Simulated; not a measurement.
# Ba2F2Zn2Sb2, a composed functional: a self-consistent calculation at fixed positions

Program: an electronic-structure code (development build), plane waves with its own PAW datasets. The cell matches entry 7203813 of the Crystallography Open Database, at 1.022 times its volume per atom.

## Input

Lengths are in Å, energies in eV and positions fractional. Keys for the starting density, mixing and convergence are left out.

```yaml
crystal:
  lattice:
    - [4.470768, 0.0, 0.0]
    - [0.0, 4.470768, 0.0]
    - [0.0, 0.0, 9.850335]
  atoms:
    - { symbol: Ba, position: [0.75, 0.75, 0.35079] }
    - { symbol: Ba, position: [0.25, 0.25, 0.64921] }
    - { symbol: F, position: [0.25, 0.75, 0.5] }
    - { symbol: F, position: [0.75, 0.25, 0.5] }
    - { symbol: Zn, position: [0.25, 0.75, 0.0] }
    - { symbol: Zn, position: [0.75, 0.25, 0.0] }
    - { symbol: Sb, position: [0.25, 0.25, 0.16604] }
    - { symbol: Sb, position: [0.75, 0.75, 0.83396] }
kpoints:
  mp_grid: { grid: [3, 3, 1], shift: [0, 0, 0] }
magnetization:
  spin_polarized: false
scf:
  occupations: { method: fermi_dirac }
hamiltonian:
  pseudopotentials: { kind: paw }
  xc: { preset: r2scan0, exx: 0.197 }
basis:
  ecutwfc: 500
```

## Result

The hybrid ran on the mesh above. Its free energy and density were then corrected to a 4×4×2 mesh, by adding the change that an r2SCAN run showed between the two meshes.

- Free energy: -33205.8397 eV per cell, -4150.7300 eV per atom (its zero depends on the PAW datasets)
- Valence electrons: 88
- k-points at the start of the run: 3
- Spin: not polarised

Electrons near each atom are the smooth valence density's integral over a sphere (radii in Å: Ba 1.40, F 0.96, Zn 1.40, Sb 1.40). The spheres may overlap, only waves up to 11 Å⁻¹ are summed, and the values aren't ionic charges.

| Atom | Electrons |
|---|---|
| Ba 1 | 7.32 |
| Ba 2 | 7.32 |
| F 3 | 6.75 |
| F 4 | 6.75 |
| Zn 5 | 11.10 |
| Zn 6 | 11.10 |
| Sb 7 | 13.24 |
| Sb 8 | 13.24 |

Long-wave Fourier components of the smooth valence density, as its integral over the cell times exp(-iG·r), in electrons:

| h k l | d, Å | Re | Im |
|---|---|---|---|
| 0 0 1 | 9.850 | 13.1 | 0.00 |
| 0 0 2 | 4.925 | 17.8 | 0.00 |
| 0 1 1 | 4.071 | -10.7 | 0.00 |
| 0 1 -1 | 4.071 | 10.7 | 0.00 |
| 1 0 1 | 4.071 | -10.7 | 0.00 |
| 1 0 -1 | 4.071 | 10.7 | 0.00 |
| 0 1 2 | 3.310 | -24.5 | 0.00 |
| 0 1 -2 | 3.310 | 24.5 | 0.00 |
| 1 0 2 | 3.310 | -24.5 | 0.00 |
| 1 0 -2 | 3.310 | 24.5 | 0.00 |
| 0 0 3 | 3.283 | -5.63 | 0.00 |
| 1 1 0 | 3.161 | 2.66 | 0.00 |
| 1 -1 0 | 3.161 | -2.66 | 0.00 |
| 1 1 1 | 3.010 | 0.82 | 0.00 |

This state isn't known to be the ground state.
